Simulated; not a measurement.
# S4GeHgCu2, r2SCAN: a self-consistent calculation at fixed positions

Program: an electronic-structure code (development build), plane waves with its own PAW datasets. The cell is strained, with displaced atoms. It was generated, and needn't be a real material.

## Input

Lengths are in Å, energies in eV and positions fractional. Keys for the starting density, mixing and convergence are left out.

```yaml
crystal:
  lattice:
    - [-0.012025, 5.598158, 0.041266]
    - [5.600279, -0.012025, 0.008799]
    - [2.785675, 2.753427, -5.333731]
  atoms:
    - { symbol: S, position: [0.457517, 0.420855, 0.70651] }
    - { symbol: S, position: [0.572084, 0.106126, 0.308809] }
    - { symbol: S, position: [0.864162, 0.87131, 0.736701] }
    - { symbol: S, position: [0.160867, 0.594266, 0.256686] }
    - { symbol: Ge, position: [0.478155, 0.462191, 0.032918] }
    - { symbol: Hg, position: [0.03702, 0.024255, 0.955293] }
    - { symbol: Cu, position: [0.743751, 0.2774, 0.472149] }
    - { symbol: Cu, position: [0.249389, 0.763574, 0.483791] }
kpoints:
  mp_grid: { grid: [4, 4, 4], shift: [0.5, 0.5, 0.0] }
magnetization:
  spin_polarized: false
scf:
  occupations: { method: fermi_dirac }
  lower_state_search: "off"
hamiltonian:
  pseudopotentials: { kind: paw }
  xc: r2scan
basis:
  ecutwfc: 500
```

## Result

- Free energy: -35018.6368 eV per cell, -4377.3296 eV per atom (its zero depends on the PAW datasets)
- Energy extrapolated to zero smearing: -35018.6351 eV per cell
- Valence electrons: 96
- k-points at the start of the run: 32
- Spin: not polarised

Electrons near each atom are the smooth valence density's integral over a sphere (radii in Å: S 1.32, Ge 1.40, Hg 1.40, Cu 1.40). The spheres may overlap, only waves up to 11 Å⁻¹ are summed, and the values aren't ionic charges.

| Atom | Electrons |
|---|---|
| S 1 | 5.43 |
| S 2 | 5.50 |
| S 3 | 5.33 |
| S 4 | 5.48 |
| Ge 5 | 13.07 |
| Hg 6 | 18.52 |
| Cu 7 | 18.81 |
| Cu 8 | 18.70 |

Long-wave Fourier components of the smooth valence density, as the integral over the cell of the density times exp(-iG·r), in electrons:

| h k l | d, Å | Re | Im |
|---|---|---|---|
| 0 0 1 | 5.358 | -9.63 | -2.37 |
| 1 0 0 | 4.992 | 0.80 | -5.07 |
| 0 1 0 | 4.970 | 2.42 | -4.25 |
| 0 1 1 | 4.957 | 3.29 | 2.71 |
| 1 0 1 | 4.932 | 4.67 | 1.61 |
| 1 -1 0 | 3.968 | -5.83 | -7.07 |
| 1 1 1 | 3.950 | -6.08 | 0.53 |
| 1 -1 -1 | 3.201 | 51.0 | -13.8 |
| 1 1 0 | 3.199 | 51.8 | 5.89 |
| 1 -1 1 | 3.176 | 51.9 | 19.2 |
| 1 1 2 | 3.161 | 50.8 | -4.13 |
| 1 0 -1 | 3.032 | 5.22 | -9.74 |
| 0 1 -1 | 3.016 | 5.55 | -9.11 |
| 0 1 2 | 3.007 | 4.47 | 7.84 |

This state isn't known to be the ground state.
